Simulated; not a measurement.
# BiPt3, r2SCAN: a self-consistent calculation at fixed positions

Program: an electronic-structure code (development build), plane waves with its own PAW datasets. The cell is a known structure type with other elements put in, at an estimated volume. It was generated, and needn't be a real material.

## Input

Lengths are in Å, energies in eV and positions fractional. Keys for the starting density, mixing and convergence are left out.

```yaml
crystal:
  lattice:
    - [0.0, 4.296731, 0.0]
    - [4.296731, 0.0, 0.0]
    - [2.148366, 2.148366, -3.88478]
  atoms:
    - { symbol: Bi, position: [0.0, 0.0, 0.0] }
    - { symbol: Pt, position: [0.75, 0.25, 0.5] }
    - { symbol: Pt, position: [0.25, 0.75, 0.5] }
    - { symbol: Pt, position: [0.5, 0.5, 0.0] }
kpoints:
  mp_grid: { grid: [5, 5, 5], shift: [0.0, 0.0, 0.5] }
magnetization:
  spin_polarized: false
scf:
  occupations: { method: fermi_dirac }
  lower_state_search: "off"
hamiltonian:
  pseudopotentials: { kind: paw }
  xc: r2scan
basis:
  ecutwfc: 500
```

## Result

- Free energy: -50021.2161 eV per cell, -12505.3040 eV per atom (its zero depends on the PAW datasets)
- Energy extrapolated to zero smearing: -50021.1718 eV per cell
- Valence electrons: 69
- k-points at the start of the run: 18
- Spin: not polarised

Electrons near each atom are the smooth valence density's integral over a sphere (radii in Å: Bi 1.40, Pt 1.40). The spheres may overlap, only waves up to 11 Å⁻¹ are summed, and the values aren't ionic charges.

| Atom | Electrons |
|---|---|
| Bi 1 | 12.88 |
| Pt 2 | 16.97 |
| Pt 3 | 16.97 |
| Pt 4 | 16.96 |

Long-wave Fourier components of the smooth valence density, as its integral over the cell times exp(-iG·r), in electrons:

| h k l | d, Å | Re | Im |
|---|---|---|---|
| 0 0 1 | 3.885 | -3.31 | 0.00 |
| 0 1 0 | 3.760 | -3.32 | 0.00 |
| 0 1 1 | 3.760 | -3.32 | 0.00 |
| 1 0 0 | 3.760 | -3.32 | 0.00 |
| 1 0 1 | 3.760 | -3.32 | 0.00 |
| 1 1 1 | 3.038 | -3.05 | 0.00 |
| 1 -1 0 | 3.038 | -3.05 | 0.00 |
| 1 1 0 | 2.393 | 31.2 | 0.00 |
| 1 1 2 | 2.393 | 31.2 | 0.00 |
| 1 -1 1 | 2.393 | 31.2 | 0.00 |
| 1 -1 -1 | 2.393 | 31.2 | 0.00 |
| 0 1 2 | 2.218 | -2.34 | 0.00 |
| 0 1 -1 | 2.218 | -2.34 | 0.00 |
| 1 0 2 | 2.218 | -2.34 | 0.00 |

This state isn't known to be the ground state.
